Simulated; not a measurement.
# Zn2AsPYb, PBE: a self-consistent calculation at fixed positions

Program: an electronic-structure code (development build), plane waves with its own PAW datasets. The cell is a crystal's, with a point defect. It was generated, and needn't be a real material.

## Input

Lengths are in Å, energies in eV and positions fractional. Keys for the starting density, mixing and convergence are left out.

```yaml
crystal:
  lattice:
    - [2.033733, 3.489679, 0.038]
    - [-2.015596, 3.479208, 0.023076]
    - [0.024944, 0.058937, 6.832505]
  atoms:
    - { symbol: Zn, position: [0.360583, 0.290419, 0.631734] }
    - { symbol: Zn, position: [0.671648, 0.658341, 0.364266] }
    - { symbol: As, position: [0.354004, 0.347635, 0.258513] }
    - { symbol: P, position: [0.685958, 0.68182, 0.732099] }
    - { symbol: Yb, position: [0.96805, 0.980683, 0.995957] }
kpoints:
  mp_grid: { grid: [5, 5, 3], shift: [0.5, 0.5, 0.0] }
magnetization:
  spin_polarized: false
scf:
  occupations: { method: fermi_dirac, width: 0.0104 }
  lower_state_search: "off"
hamiltonian:
  pseudopotentials: { kind: paw }
  xc: pbe
basis:
  ecutwfc: 420
```

## Result

- Free energy: -26047.8539 eV per cell, -5209.5708 eV per atom (its zero depends on the PAW datasets)
- Energy extrapolated to zero smearing: -26047.8537 eV per cell
- Valence electrons: 68
- k-points at the start of the run: 38
- Spin: not polarised

Electrons near each atom are the smooth valence density's integral over a sphere (radii in Å: Zn 1.40, As 1.40, P 1.39, Yb 1.40). The spheres may overlap, only waves up to 11 Å⁻¹ are summed, and the values aren't ionic charges.

| Atom | Electrons |
|---|---|
| Zn 1 | 11.42 |
| Zn 2 | 11.45 |
| As 3 | 14.40 |
| P 4 | 4.73 |
| Yb 5 | 22.10 |

Long-wave Fourier components of the smooth valence density, as its integral over the cell times exp(-iG·r), in electrons:

| h k l | d, Å | Re | Im |
|---|---|---|---|
| 0 0 1 | 6.832 | 5.99 | -9.23 |
| 1 0 0 | 3.509 | -0.32 | -1.94 |
| 0 1 0 | 3.493 | 3.11 | -5.83 |
| 1 1 0 | 3.484 | 2.32 | 13.9 |
| 0 0 2 | 3.416 | 2.47 | 1.49 |
| 1 0 1 | 3.140 | 23.8 | 8.08 |
| 1 1 1 | 3.126 | 22.8 | 6.81 |
| 0 1 1 | 3.113 | 22.8 | 10.7 |
| 0 1 -1 | 3.107 | 20.3 | -4.33 |
| 1 0 -1 | 3.102 | 22.7 | -1.86 |
| 1 1 -1 | 3.082 | 21.9 | 3.59 |
| 1 0 2 | 2.466 | 9.25 | 9.93 |
| 1 1 2 | 2.461 | 29.1 | -1.27 |
| 0 1 2 | 2.445 | 7.80 | 5.75 |

This state isn't known to be the ground state.
